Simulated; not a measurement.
# MnI, PBE: a self-consistent calculation at fixed positions

Program: an electronic-structure code (development build), plane waves with its own PAW datasets. The cell is a known structure type with other elements put in, then strained and with its atoms displaced. It was generated, and needn't be a real material.

## Input

Lengths are in Å, energies in eV and positions fractional. Keys for the starting density, mixing and convergence are left out.

```yaml
crystal:
  lattice:
    - [0.001098, 3.22892, 3.22372]
    - [3.232873, 0.002627, 3.222192]
    - [3.234877, 3.229395, 0.000623]
  atoms:
    - { symbol: Mn, position: [0.992379, 0.002532, 0.994582] }
    - { symbol: I, position: [0.528464, 0.50058, 0.501387] }
kpoints:
  mp_grid: { grid: [5, 5, 5], shift: [0.0, 0.5, 0.0] }
magnetization:
  spin_polarized: false
scf:
  occupations: { method: fermi_dirac }
  lower_state_search: "off"
hamiltonian:
  pseudopotentials: { kind: paw }
  xc: pbe
basis:
  ecutwfc: 420
```

## Result

- Free energy: -11407.7960 eV per cell, -5703.8980 eV per atom (its zero depends on the PAW datasets)
- Energy extrapolated to zero smearing: -11407.5769 eV per cell
- Valence electrons: 32
- k-points at the start of the run: 63
- Spin: not polarised

Electrons near each atom are the smooth valence density's integral over a sphere (radii in Å: Mn 1.40, I 1.40). The spheres may overlap, only waves up to 11 Å⁻¹ are summed, and the values aren't ionic charges.

| Atom | Electrons |
|---|---|
| Mn 1 | 13.76 |
| I 2 | 14.99 |

Long-wave Fourier components of the smooth valence density, as its integral over the cell times exp(-iG·r), in electrons:

| h k l | d, Å | Re | Im |
|---|---|---|---|
| 1 1 1 | 3.729 | -0.06 | 3.05 |
| 0 0 1 | 3.728 | -0.26 | 0.50 |
| 1 0 0 | 3.727 | -0.08 | 2.69 |
| 0 1 0 | 3.725 | -0.25 | -0.14 |
| 0 1 1 | 3.233 | 21.5 | 0.07 |
| 1 0 1 | 3.228 | 21.3 | -1.09 |
| 1 1 0 | 3.223 | 21.3 | -1.58 |
| 1 1 2 | 2.285 | 16.1 | -0.64 |
| 1 -1 0 | 2.283 | 16.1 | -0.77 |
| 1 0 -1 | 2.283 | 16.1 | -1.16 |
| 1 2 1 | 2.282 | 16.1 | -1.03 |
| 2 1 1 | 2.281 | 15.7 | -1.76 |
| 0 1 -1 | 2.280 | 16.2 | -0.39 |
| 0 1 2 | 1.949 | 1.20 | 0.52 |

This state isn't known to be the ground state.
